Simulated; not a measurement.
# Mn6N4, a composed functional: a self-consistent calculation at fixed positions

Program: an electronic-structure code (development build), plane waves with its own PAW datasets. The cell is a known structure type with other elements put in, then strained and with its atoms displaced. It was generated, and needn't be a real material.

## Input

Lengths are in Å, energies in eV and positions fractional. Keys for the starting density, mixing and convergence are left out.

```yaml
crystal:
  lattice:
    - [4.740078, 0.016726, 0.051529]
    - [0.016726, 4.668219, -0.08294]
    - [0.051529, -0.08294, 4.737471]
  atoms:
    - { symbol: Mn, position: [0.993604, 0.494164, 0.493385] }
    - { symbol: Mn, position: [0.976963, 0.494128, 0.985584] }
    - { symbol: Mn, position: [0.498503, 0.016829, 0.500002] }
    - { symbol: Mn, position: [0.992278, 0.994521, 0.515483] }
    - { symbol: Mn, position: [0.515605, 0.015827, 0.003914] }
    - { symbol: Mn, position: [0.516168, 0.517479, 0.000148] }
    - { symbol: "N", position: [0.240323, 0.247352, 0.255826] }
    - { symbol: "N", position: [0.255735, 0.739268, 0.737771] }
    - { symbol: "N", position: [0.760442, 0.754476, 0.250012] }
    - { symbol: "N", position: [0.761133, 0.255158, 0.744723] }
kpoints:
  mp_grid: { grid: [4, 4, 4], shift: [0.5, 0.0, 0.0] }
magnetization:
  spin_polarized: false
scf:
  occupations: { method: fermi_dirac, width: 0.0543 }
  lower_state_search: "off"
hamiltonian:
  pseudopotentials: { kind: paw }
  xc:
    exchange: { pbe: { weight: 1.0, kappa: 1.235, mu: 0.1424 } }
    correlation: lda
basis:
  ecutwfc: 420
```

## Result

- Free energy: -24936.8525 eV per cell, -2493.6853 eV per atom (its zero depends on the PAW datasets)
- Energy extrapolated to zero smearing: -24936.7727 eV per cell
- Valence electrons: 110
- k-points at the start of the run: 32
- Spin: not polarised

Electrons near each atom are the smooth valence density's integral over a sphere (radii in Å: Mn 1.40, N 1.02). The spheres may overlap, only waves up to 11 Å⁻¹ are summed, and the values aren't ionic charges.

| Atom | Electrons |
|---|---|
| Mn 1 | 15.51 |
| Mn 2 | 15.48 |
| Mn 3 | 15.27 |
| Mn 4 | 15.47 |
| Mn 5 | 15.22 |
| Mn 6 | 15.33 |
| N 7 | 4.91 |
| N 8 | 4.87 |
| N 9 | 4.99 |
| N 10 | 5.10 |

Long-wave Fourier components of the smooth valence density, as the integral over the cell of the density times exp(-iG·r), in electrons:

| h k l | d, Å | Re | Im |
|---|---|---|---|
| 1 0 0 | 4.739 | 0.65 | 5.39 |
| 0 0 1 | 4.734 | -0.61 | 1.52 |
| 0 1 0 | 4.666 | -0.28 | -1.70 |
| 1 0 1 | 3.387 | -22.4 | 4.85 |
| 0 1 -1 | 3.384 | -22.0 | 1.17 |
| 1 1 0 | 3.338 | -21.9 | -1.26 |
| 1 0 -1 | 3.313 | -21.9 | 1.69 |
| 1 -1 0 | 3.312 | -21.9 | -1.76 |
| 0 1 1 | 3.266 | -21.7 | 0.59 |
| 1 -1 1 | 2.767 | -0.04 | -11.9 |
| 1 1 -1 | 2.741 | -0.42 | -16.1 |
| 1 1 1 | 2.715 | 0.33 | 10.1 |
| 1 -1 -1 | 2.664 | 0.60 | 11.3 |
| 2 0 0 | 2.370 | 41.6 | 1.35 |

This state isn't known to be the ground state. Spin polarisation was switched off, and a magnetic state may lie much lower.
